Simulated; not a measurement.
# Cs2Br6Mn2, PBE: a self-consistent calculation at fixed positions

Program: an electronic-structure code (development build), plane waves with its own PAW datasets. The cell is a known structure type with other elements put in, then strained and with its atoms displaced. It was generated, and needn't be a real material.

## Input

Lengths are in Å, energies in eV and positions fractional. Keys for the starting density, mixing and convergence are left out.

```yaml
crystal:
  lattice:
    - [3.674905, 6.357566, -0.014796]
    - [-3.694299, 6.368763, -0.008996]
    - [-0.004835, -0.01145, 6.144035]
  atoms:
    - { symbol: Cs, position: [0.327258, 0.332133, 0.730655] }
    - { symbol: Cs, position: [0.660737, 0.664833, 0.21937] }
    - { symbol: Br, position: [0.160321, 0.158229, 0.265232] }
    - { symbol: Br, position: [0.841164, 0.337643, 0.695009] }
    - { symbol: Br, position: [0.676546, 0.137199, 0.264845] }
    - { symbol: Br, position: [0.860058, 0.817303, 0.74392] }
    - { symbol: Br, position: [0.15191, 0.687125, 0.244955] }
    - { symbol: Br, position: [0.312054, 0.786356, 0.807327] }
    - { symbol: Mn, position: [0.021259, 0.032799, 0.004946] }
    - { symbol: Mn, position: [0.001544, 0.02192, 0.513862] }
kpoints:
  mp_grid: { grid: [3, 3, 3], shift: [0.5, 0.5, 0.5] }
magnetization:
  spin_polarized: false
scf:
  occupations: { method: fermi_dirac }
  lower_state_search: "off"
hamiltonian:
  pseudopotentials: { kind: paw }
  xc: pbe
basis:
  ecutwfc: 420
```

## Result

- Free energy: -35844.9538 eV per cell, -3584.4954 eV per atom (its zero depends on the PAW datasets)
- Energy extrapolated to zero smearing: -35844.7796 eV per cell
- Valence electrons: 90
- k-points at the start of the run: 14
- Spin: not polarised

Electrons near each atom are the smooth valence density's integral over a sphere (radii in Å: Cs 1.40, Br 1.40, Mn 1.40). The spheres may overlap, only waves up to 11 Å⁻¹ are summed, and the values aren't ionic charges.

| Atom | Electrons |
|---|---|
| Cs 1 | 6.70 |
| Cs 2 | 6.70 |
| Br 3 | 6.23 |
| Br 4 | 6.18 |
| Br 5 | 6.09 |
| Br 6 | 6.09 |
| Br 7 | 6.09 |
| Br 8 | 6.18 |
| Mn 9 | 14.39 |
| Mn 10 | 14.44 |

Long-wave Fourier components of the smooth valence density, as the integral over the cell of the density times exp(-iG·r), in electrons:

| h k l | d, Å | Re | Im |
|---|---|---|---|
| 0 1 0 | 6.386 | 25.4 | -2.54 |
| 1 0 0 | 6.369 | 28.8 | -2.61 |
| 1 1 0 | 6.363 | 27.1 | -5.14 |
| 0 0 1 | 6.144 | -0.54 | 0.19 |
| 1 0 -1 | 4.429 | -3.90 | -4.92 |
| 0 1 -1 | 4.428 | -0.81 | 6.58 |
| 1 1 -1 | 4.428 | 2.71 | -4.54 |
| 0 1 1 | 4.426 | 1.32 | 1.88 |
| 1 0 1 | 4.415 | 0.14 | -1.66 |
| 1 1 1 | 4.412 | -2.33 | -2.09 |
| 1 -1 0 | 3.685 | 23.6 | 2.31 |
| 1 2 0 | 3.681 | 20.4 | -4.82 |
| 2 1 0 | 3.672 | 22.7 | -8.60 |
| 0 2 0 | 3.193 | 6.40 | -8.95 |

This state isn't known to be the ground state. Spin polarisation was switched off, and a magnetic state may lie much lower.
